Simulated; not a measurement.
# Pr3InN, r2SCAN: a self-consistent calculation at fixed positions

Program: an electronic-structure code (development build), plane waves with its own PAW datasets. The cell is a slab in vacuum. It was generated, and needn't be a real material.

## Input

Lengths are in Å, energies in eV and positions fractional. Keys for the starting density, mixing and convergence are left out.

```yaml
crystal:
  lattice:
    - [4.996389, 0.0, 0.0]
    - [-0.052655, 4.969168, 0.0]
    - [0.0, 0.0, 14.313601]
  atoms:
    - { symbol: Pr, position: [0.002758, 0.519198, 0.085365], spin: 2.0 }
    - { symbol: Pr, position: [0.514303, 0.010069, 0.086471], spin: -2.0 }
    - { symbol: Pr, position: [0.528474, 0.517595, 0.259165], spin: 2.0 }
    - { symbol: In, position: [0.997933, 0.994088, 0.262306] }
    - { symbol: "N", position: [0.494547, 0.496222, 0.080832] }
kpoints:
  mp_grid: { grid: [4, 4, 1], shift: [0.0, 0.5, 0.0] }
magnetization:
  spin_polarized: true
scf:
  occupations: { method: fermi_dirac }
hamiltonian:
  pseudopotentials: { kind: paw }
  xc: r2scan
basis:
  ecutwfc: 500
```

## Result

- Free energy: -26844.2256 eV per cell, -5368.8451 eV per atom (its zero depends on the PAW datasets)
- Energy extrapolated to zero smearing: -26844.1035 eV per cell
- Valence electrons: 57
- k-points at the start of the run: 8
- Spin: collinear
- Total spin moment of the cell: about 0.6 μB

Electrons near each atom are the smooth valence density's integral over a sphere (radii in Å: Pr 1.40, In 1.40, N 1.02). The spheres may overlap, only waves up to 11 Å⁻¹ are summed, and the values aren't ionic charges. The spin moments are the program's own, from other spheres that don't overlap.

| Atom | Electrons | Spin moment, μB |
|---|---|---|
| Pr 1 | 10.50 | 2.16 |
| Pr 2 | 10.50 | -2.07 |
| Pr 3 | 10.39 | 0.22 |
| In 4 | 11.45 | -0.04 |
| N 5 | 4.79 | -0.01 |

Long-wave Fourier components of the smooth valence density, as its integral over the cell times exp(-iG·r), in electrons:

| h k l | d, Å | Re | Im |
|---|---|---|---|
| 0 0 1 | 14.314 | 23.9 | -40.3 |
| 0 0 2 | 7.157 | -9.71 | -20.5 |
| 1 0 0 | 4.996 | -2.79 | 2.26 |
| 0 1 0 | 4.969 | -2.88 | 1.80 |
| 0 0 3 | 4.771 | 2.98 | -3.54 |
| 1 0 1 | 4.717 | -2.24 | 0.83 |
| 1 0 -1 | 4.717 | -6.18 | -0.19 |
| 0 1 1 | 4.694 | -2.72 | 0.75 |
| 0 1 -1 | 4.694 | -5.83 | -0.24 |
| 1 0 2 | 4.097 | -3.57 | 2.92 |
| 1 0 -2 | 4.097 | -4.05 | -5.65 |
| 0 1 2 | 4.082 | -3.74 | 3.11 |
| 0 1 -2 | 4.082 | -4.10 | -5.26 |
| 0 0 4 | 3.578 | 5.63 | -19.5 |

A later search on this cell and these settings reached a state 172 meV per atom lower, so the state above isn't the ground state. An open f shell has many self-consistent states, and a run often ends in a higher one.
